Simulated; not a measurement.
# Cl8Al3Cd2, r2SCAN: a self-consistent calculation at fixed positions

Program: an electronic-structure code (development build), plane waves with its own PAW datasets. The cell is a crystal's, with a point defect. It was generated, and needn't be a real material.

## Input

Lengths are in Å, energies in eV and positions fractional. Keys for the starting density, mixing and convergence are left out.

```yaml
crystal:
  lattice:
    - [-2.894129, 2.876001, 5.524142]
    - [5.688684, 0.057015, -0.084262]
    - [3.008159, 8.332752, -5.303906]
  atoms:
    - { symbol: Cl, position: [0.339549, 0.407906, 0.068881] }
    - { symbol: Cl, position: [0.858858, 0.433142, 0.560116] }
    - { symbol: Cl, position: [0.153935, 0.134587, 0.435672] }
    - { symbol: Cl, position: [0.669256, 0.133484, 0.936236] }
    - { symbol: Cl, position: [0.07696, 0.87815, 0.794052] }
    - { symbol: Cl, position: [0.560242, 0.846585, 0.296149] }
    - { symbol: Cl, position: [0.44517, 0.600606, 0.705116] }
    - { symbol: Cl, position: [0.939776, 0.601448, 0.203876] }
    - { symbol: Al, position: [0.135332, 0.267454, 0.610228] }
    - { symbol: Al, position: [0.617085, 0.248099, 0.125443] }
    - { symbol: Al, position: [0.263834, 0.527535, 0.24965] }
    - { symbol: Cd, position: [0.000616, 0.996485, 0.006589] }
    - { symbol: Cd, position: [0.492532, 0.00442, 0.505511] }
kpoints:
  mp_grid: { grid: [3, 4, 2], shift: [0.0, 0.0, 0.5] }
magnetization:
  spin_polarized: false
scf:
  occupations: { method: methfessel_paxton, width: 0.2026 }
  lower_state_search: "off"
hamiltonian:
  pseudopotentials: { kind: paw }
  xc: r2scan
basis:
  ecutwfc: 500
```

## Result

- Free energy: -26833.6639 eV per cell, -2064.1280 eV per atom (its zero depends on the PAW datasets)
- Energy extrapolated to zero smearing: -26833.6611 eV per cell
- Valence electrons: 105
- k-points at the start of the run: 12
- Spin: not polarised

Electrons near each atom are the smooth valence density's integral over a sphere (radii in Å: Cl 1.28, Al 1.40, Cd 1.40). The spheres may overlap, only waves up to 11 Å⁻¹ are summed, and the values aren't ionic charges.

| Atom | Electrons |
|---|---|
| Cl 1 | 6.28 |
| Cl 2 | 6.20 |
| Cl 3 | 6.32 |
| Cl 4 | 6.21 |
| Cl 5 | 6.19 |
| Cl 6 | 6.35 |
| Cl 7 | 6.21 |
| Cl 8 | 6.29 |
| Al 9 | 2.00 |
| Al 10 | 2.04 |
| Al 11 | 2.21 |
| Cd 12 | 18.67 |
| Cd 13 | 18.74 |

Long-wave Fourier components of the smooth valence density, as its integral over the cell times exp(-iG·r), in electrons:

| h k l | d, Å | Re | Im |
|---|---|---|---|
| 0 0 1 | 9.798 | -0.33 | -2.93 |
| 1 0 0 | 6.185 | 0.26 | -3.26 |
| 1 0 -1 | 5.422 | 26.4 | 2.27 |
| 1 -1 -1 | 5.099 | 28.5 | -0.83 |
| 1 0 1 | 5.057 | 27.9 | 2.67 |
| 0 1 0 | 4.975 | 28.2 | -1.34 |
| 0 1 1 | 4.967 | 1.14 | 2.09 |
| 1 -1 0 | 4.946 | 0.39 | -0.10 |
| 0 0 2 | 4.899 | 29.1 | -5.39 |
| 1 -1 -2 | 4.193 | -0.11 | -2.03 |
| 0 1 -1 | 4.045 | 0.60 | -1.51 |
| 0 1 2 | 4.033 | 31.4 | -3.51 |
| 1 0 -2 | 3.993 | 1.66 | 0.99 |
| 1 -1 1 | 3.949 | 30.9 | 0.46 |

This state isn't known to be the ground state.
